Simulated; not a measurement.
# PrSi2Au2, r2SCAN: a self-consistent calculation at fixed positions

Program: an electronic-structure code (development build), plane waves with its own PAW datasets. The cell matches entry 1510459 of the Crystallography Open Database, at 1.043 times its volume per atom.

## Input

Lengths are in Å, energies in eV and positions fractional. Keys for the starting density, mixing and convergence are left out.

```yaml
crystal:
  lattice:
    - [0.0, 4.364384, 0.0]
    - [4.364384, 0.0, 0.0]
    - [2.182192, 2.182192, -5.167682]
  atoms:
    - { symbol: Pr, position: [0.0, 0.0, 0.0] }
    - { symbol: Si, position: [0.39, 0.39, 0.22] }
    - { symbol: Si, position: [0.61, 0.61, 0.78] }
    - { symbol: Au, position: [0.75, 0.25, 0.5] }
    - { symbol: Au, position: [0.25, 0.75, 0.5] }
kpoints:
  mp_grid: { grid: [5, 5, 4], shift: [0.0, 0.0, 0.5] }
magnetization:
  spin_polarized: false
scf:
  occupations: { method: cold, width: 0.0385 }
  lower_state_search: standard
hamiltonian:
  pseudopotentials: { kind: paw }
  xc: r2scan
basis:
  ecutwfc: 500
```

## Result

- Free energy: -34555.4894 eV per cell, -6911.0979 eV per atom (its zero depends on the PAW datasets)
- Energy extrapolated to zero smearing: -34555.4890 eV per cell
- Valence electrons: 59
- k-points at the start of the run: 30
- Spin: not polarised

Electrons near each atom are the smooth valence density's integral over a sphere (radii in Å: Pr 1.40, Si 1.40, Au 1.40). The spheres may overlap, only waves up to 11 Å⁻¹ are summed, and the values aren't ionic charges.

| Atom | Electrons |
|---|---|
| Pr 1 | 10.33 |
| Si 2 | 3.50 |
| Si 3 | 3.50 |
| Au 4 | 17.98 |
| Au 5 | 17.98 |

Long-wave Fourier components of the smooth valence density, as its integral over the cell times exp(-iG·r), in electrons:

| h k l | d, Å | Re | Im |
|---|---|---|---|
| 0 0 1 | 5.168 | -21.5 | 0.00 |
| 0 1 0 | 4.021 | 4.71 | 0.00 |
| 0 1 1 | 4.021 | 4.71 | 0.00 |
| 1 0 0 | 4.021 | 4.71 | 0.00 |
| 1 0 1 | 4.021 | 4.71 | 0.00 |
| 1 1 1 | 3.086 | -16.1 | 0.00 |
| 1 -1 0 | 3.086 | -16.1 | 0.00 |
| 0 1 2 | 2.704 | 5.35 | 0.00 |
| 0 1 -1 | 2.704 | 5.35 | 0.00 |
| 1 0 2 | 2.704 | 5.35 | 0.00 |
| 1 0 -1 | 2.704 | 5.35 | 0.00 |
| 1 1 0 | 2.650 | 25.6 | 0.00 |
| 1 1 2 | 2.650 | 25.6 | 0.00 |
| 1 -1 1 | 2.650 | 25.6 | 0.00 |

This state isn't known to be the ground state.
